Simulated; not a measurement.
# CdSnNa2S4, RPBE: a self-consistent calculation at fixed positions

Program: an electronic-structure code (development build), plane waves with its own PAW datasets. The cell is strained, with displaced atoms. It was generated, and needn't be a real material.

## Input

Lengths are in Å, energies in eV and positions fractional. Keys for the starting density, mixing and convergence are left out.

```yaml
crystal:
  lattice:
    - [4.661787, 4.719747, 0.148046]
    - [4.621533, -4.680087, 0.089641]
    - [4.529027, -0.009127, -4.514766]
  atoms:
    - { symbol: Cd, position: [0.985586, 0.967592, 0.542688] }
    - { symbol: Sn, position: [0.272204, 0.757276, 0.99576] }
    - { symbol: Na, position: [0.766307, 0.186554, 0.045417] }
    - { symbol: Na, position: [0.540079, 0.483982, 0.478862] }
    - { symbol: S, position: [0.629979, 0.844645, 0.958799] }
    - { symbol: S, position: [0.123762, 0.353452, 0.038577] }
    - { symbol: S, position: [0.336379, 0.076819, 0.58029] }
    - { symbol: S, position: [0.922088, 0.622992, 0.469411] }
kpoints:
  mp_grid: { grid: [3, 4, 4], shift: [0.0, 0.0, 0.5] }
magnetization:
  spin_polarized: false
scf:
  occupations: { method: fermi_dirac, width: 0.0383 }
  lower_state_search: "off"
hamiltonian:
  pseudopotentials: { kind: paw }
  xc: rpbe
basis:
  ecutwfc: 420
```

## Result

- Free energy: -20901.2116 eV per cell, -2612.6515 eV per atom (its zero depends on the PAW datasets)
- Energy extrapolated to zero smearing: -20901.2116 eV per cell
- Valence electrons: 76
- k-points at the start of the run: 24
- Spin: not polarised

Electrons near each atom are the smooth valence density's integral over a sphere (radii in Å: Cd 1.40, Sn 1.40, Na 1.40, S 1.32). The spheres may overlap, only waves up to 11 Å⁻¹ are summed, and the values aren't ionic charges.

| Atom | Electrons |
|---|---|
| Cd 1 | 18.86 |
| Sn 2 | 12.43 |
| Na 3 | 8.26 |
| Na 4 | 8.33 |
| S 5 | 5.58 |
| S 6 | 5.28 |
| S 7 | 5.47 |
| S 8 | 5.35 |

Long-wave Fourier components of the smooth valence density, as the integral over the cell of the density times exp(-iG·r), in electrons:

| h k l | d, Å | Re | Im |
|---|---|---|---|
| 1 0 0 | 5.506 | 10.9 | -1.63 |
| 0 1 0 | 5.430 | 13.2 | 7.98 |
| 0 1 1 | 5.294 | -9.20 | 9.17 |
| 1 0 1 | 5.280 | -8.49 | -4.00 |
| 1 -1 0 | 4.699 | 6.23 | 0.27 |
| 1 1 1 | 4.637 | -5.80 | -3.47 |
| 0 0 1 | 4.629 | -5.28 | 2.86 |
| 1 1 0 | 3.361 | 23.7 | 1.79 |
| 1 -1 -1 | 3.318 | -34.3 | 15.0 |
| 2 0 1 | 3.314 | -36.6 | -2.99 |
| 0 2 1 | 3.288 | -38.2 | 4.65 |
| 1 -1 1 | 3.278 | -30.4 | 23.9 |
| 1 1 2 | 3.197 | 24.6 | -5.37 |
| 2 -1 0 | 2.856 | 3.85 | 4.78 |

This state isn't known to be the ground state.
